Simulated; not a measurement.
# Ir2Cr5, r2SCAN: a self-consistent calculation at fixed positions

Program: an electronic-structure code (development build), plane waves with its own PAW datasets. The cell is a crystal's, with a point defect. It was generated, and needn't be a real material.

## Input

Lengths are in Å, energies in eV and positions fractional. Keys for the starting density, mixing and convergence are left out.

```yaml
crystal:
  lattice:
    - [4.777403, -0.010262, -0.044751]
    - [-0.010262, 4.857667, -0.018053]
    - [-0.044751, -0.018053, 4.632672]
  atoms:
    - { symbol: Ir, position: [0.956456, 0.976851, 0.014849] }
    - { symbol: Ir, position: [0.477505, 0.473478, 0.46426] }
    - { symbol: Cr, position: [0.240618, 0.022632, 0.491656] }
    - { symbol: Cr, position: [0.557186, 0.772755, 0.999675] }
    - { symbol: Cr, position: [0.769933, 0.015579, 0.540518] }
    - { symbol: Cr, position: [0.998727, 0.50233, 0.748778] }
    - { symbol: Cr, position: [0.012496, 0.490744, 0.259797] }
kpoints:
  mp_grid: { grid: [4, 4, 4], shift: [0.0, 0.0, 0.5] }
magnetization:
  spin_polarized: false
scf:
  occupations: { method: fermi_dirac }
  lower_state_search: "off"
hamiltonian:
  pseudopotentials: { kind: paw }
  xc: r2scan
basis:
  ecutwfc: 500
```

## Result

- Free energy: -40805.7797 eV per cell, -5829.3971 eV per atom (its zero depends on the PAW datasets)
- Energy extrapolated to zero smearing: -40805.6342 eV per cell
- Valence electrons: 104
- k-points at the start of the run: 32
- Spin: not polarised

Electrons near each atom are the smooth valence density's integral over a sphere (radii in Å: Ir 1.40, Cr 1.40). The spheres may overlap, only waves up to 11 Å⁻¹ are summed, and the values aren't ionic charges.

| Atom | Electrons |
|---|---|
| Ir 1 | 16.36 |
| Ir 2 | 16.04 |
| Cr 3 | 13.61 |
| Cr 4 | 13.65 |
| Cr 5 | 13.78 |
| Cr 6 | 13.59 |
| Cr 7 | 13.76 |

Long-wave Fourier components of the smooth valence density, as its integral over the cell times exp(-iG·r), in electrons:

| h k l | d, Å | Re | Im |
|---|---|---|---|
| 0 1 0 | 4.857 | 1.54 | 7.95 |
| 1 0 0 | 4.777 | 14.2 | 5.01 |
| 0 0 1 | 4.632 | -11.8 | -1.87 |
| 1 -1 0 | 3.413 | 6.54 | 12.3 |
| 1 1 0 | 3.398 | -2.99 | -0.78 |
| 0 1 -1 | 3.365 | 4.77 | 12.3 |
| 1 0 -1 | 3.357 | 13.2 | 6.73 |
| 0 1 1 | 3.339 | 3.03 | 19.0 |
| 1 0 1 | 3.294 | 4.99 | 10.1 |
| 1 1 -1 | 2.765 | -3.50 | -3.97 |
| 1 -1 -1 | 2.759 | 1.87 | 12.8 |
| 1 -1 1 | 2.737 | -0.58 | 6.85 |
| 1 1 1 | 2.716 | -6.45 | -8.21 |
| 0 2 0 | 2.429 | 38.3 | 3.93 |

This state isn't known to be the ground state.
